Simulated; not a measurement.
# TaB2, a composed functional: a self-consistent calculation at fixed positions

Program: an electronic-structure code (development build), plane waves with its own PAW datasets. The cell is strained, with displaced atoms. It was generated, and needn't be a real material.

## Input

Lengths are in Å, energies in eV and positions fractional. Keys for the starting density, mixing and convergence are left out.

```yaml
crystal:
  lattice:
    - [1.530484, 2.708588, 0.058604]
    - [-1.503446, 2.692977, 0.046525]
    - [0.012578, 0.063205, 3.215602]
  atoms:
    - { symbol: Ta, position: [0.968176, 0.99034, 0.025929] }
    - { symbol: B, position: [0.343694, 0.334253, 0.528546] }
    - { symbol: B, position: [0.6623, 0.676782, 0.500715] }
kpoints:
  mp_grid: { grid: [4, 4, 4], shift: [0, 0, 0] }
magnetization:
  spin_polarized: false
scf:
  occupations: { method: gaussian, width: 0.1856 }
hamiltonian:
  pseudopotentials: { kind: paw }
  xc:
    exchange: hjs_pbesol
    correlation: pbesol
    exx: { coeff: 0.298, omega: 0.3 }
basis:
  ecutwfc: 420
```

## Result

The hybrid ran on the mesh above. Its free energy and density were then corrected to a 7×7×6 mesh, by adding the change that a PBEsol run showed between the two meshes.

- Free energy: -10155.6898 eV per cell, -3385.2299 eV per atom (its zero depends on the PAW datasets)
- Valence electrons: 19
- k-points at the start of the run: 36
- Spin: not polarised

Electrons near each atom are the smooth valence density's integral over a sphere (radii in Å: Ta 1.40, B 1.15). The spheres may overlap, only waves up to 11 Å⁻¹ are summed, and the values aren't ionic charges.

| Atom | Electrons |
|---|---|
| Ta 1 | 11.79 |
| B 2 | 3.57 |
| B 3 | 3.57 |

Long-wave Fourier components of the smooth valence density, as the integral over the cell of the density times exp(-iG·r), in electrons:

| h k l | d, Å | Re | Im |
|---|---|---|---|
| 0 0 1 | 3.214 | 3.98 | -0.89 |
| 1 1 0 | 2.699 | 4.36 | 1.59 |
| 1 0 0 | 2.656 | 4.21 | 1.17 |
| 0 1 0 | 2.634 | 4.43 | 0.38 |
| 1 1 1 | 2.108 | 4.33 | 0.29 |
| 1 0 1 | 2.074 | 4.46 | 0.04 |
| 0 1 1 | 2.050 | 4.21 | -0.45 |
| 1 1 -1 | 2.028 | 3.83 | 1.44 |
| 0 1 -1 | 2.025 | 3.81 | 0.79 |
| 1 0 -1 | 2.022 | 3.76 | 1.26 |
| 0 0 2 | 1.607 | 2.09 | -0.64 |
| 2 1 0 | 1.554 | 1.74 | 0.69 |
| 1 2 0 | 1.541 | 1.74 | 0.48 |
| 1 -1 0 | 1.517 | 1.69 | 0.21 |

This state isn't known to be the ground state.
